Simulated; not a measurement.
# SbF6Cs, r2SCANh: a self-consistent calculation at fixed positions

Program: an electronic-structure code (development build), plane waves with its own PAW datasets. The cell is a known structure type with other elements put in, then strained and with its atoms displaced. It was generated, and needn't be a real material.

## Input

Lengths are in Å, energies in eV and positions fractional. Keys for the starting density, mixing and convergence are left out.

```yaml
crystal:
  lattice:
    - [-0.001896, 4.302935, 4.299255]
    - [4.30548, -0.00105, 4.298409]
    - [4.309833, 4.306442, -0.005403]
  atoms:
    - { symbol: Sb, position: [0.002239, 0.006838, 0.987996] }
    - { symbol: F, position: [0.789116, 0.182686, 0.215407] }
    - { symbol: F, position: [0.218838, 0.8238, 0.19811] }
    - { symbol: F, position: [0.229494, 0.743957, 0.788083] }
    - { symbol: F, position: [0.819002, 0.227027, 0.742424] }
    - { symbol: F, position: [0.2656, 0.174708, 0.741019] }
    - { symbol: F, position: [0.80448, 0.791227, 0.217998] }
    - { symbol: Cs, position: [0.563006, 0.489017, 0.462762] }
kpoints:
  mp_grid: { grid: [2, 2, 2], shift: [0, 0, 0] }
magnetization:
  spin_polarized: false
scf:
  occupations: { method: fermi_dirac }
hamiltonian:
  pseudopotentials: { kind: paw }
  xc: r2scanh
basis:
  ecutwfc: 500
```

## Result

The hybrid ran on the mesh above. Its free energy and density were then corrected to a 4×4×4 mesh, by adding the change that an r2SCAN run showed between the two meshes.

- Free energy: -17043.8733 eV per cell, -2130.4842 eV per atom (its zero depends on the PAW datasets)
- Valence electrons: 66
- k-points at the start of the run: 8
- Spin: not polarised

Electrons near each atom are the smooth valence density's integral over a sphere (radii in Å: Sb 1.40, F 0.96, Cs 1.40). The spheres may overlap, only waves up to 11 Å⁻¹ are summed, and the values aren't ionic charges.

| Atom | Electrons |
|---|---|
| Sb 1 | 14.98 |
| F 2 | 6.92 |
| F 3 | 6.83 |
| F 4 | 6.76 |
| F 5 | 6.84 |
| F 6 | 6.80 |
| F 7 | 6.89 |
| Cs 8 | 6.90 |

Long-wave Fourier components of the smooth valence density, as its integral over the cell times exp(-iG·r), in electrons:

| h k l | d, Å | Re | Im |
|---|---|---|---|
| 0 0 1 | 4.976 | 11.3 | -0.04 |
| 1 0 0 | 4.971 | 14.0 | 0.96 |
| 0 1 0 | 4.970 | 16.5 | -0.35 |
| 1 1 1 | 4.968 | 15.8 | 1.12 |
| 0 1 1 | 4.309 | 28.6 | 2.59 |
| 1 0 1 | 4.305 | 29.6 | -2.99 |
| 1 1 0 | 4.301 | 29.1 | -2.32 |
| 1 0 -1 | 3.046 | 1.21 | -1.71 |
| 1 1 2 | 3.046 | 1.70 | 0.29 |
| 1 -1 0 | 3.045 | 2.84 | -2.06 |
| 0 1 -1 | 3.045 | 3.06 | 4.73 |
| 1 2 1 | 3.042 | 5.36 | -7.84 |
| 2 1 1 | 3.041 | 3.51 | 3.72 |
| 0 1 2 | 2.599 | -2.43 | -2.38 |

This state isn't known to be the ground state.
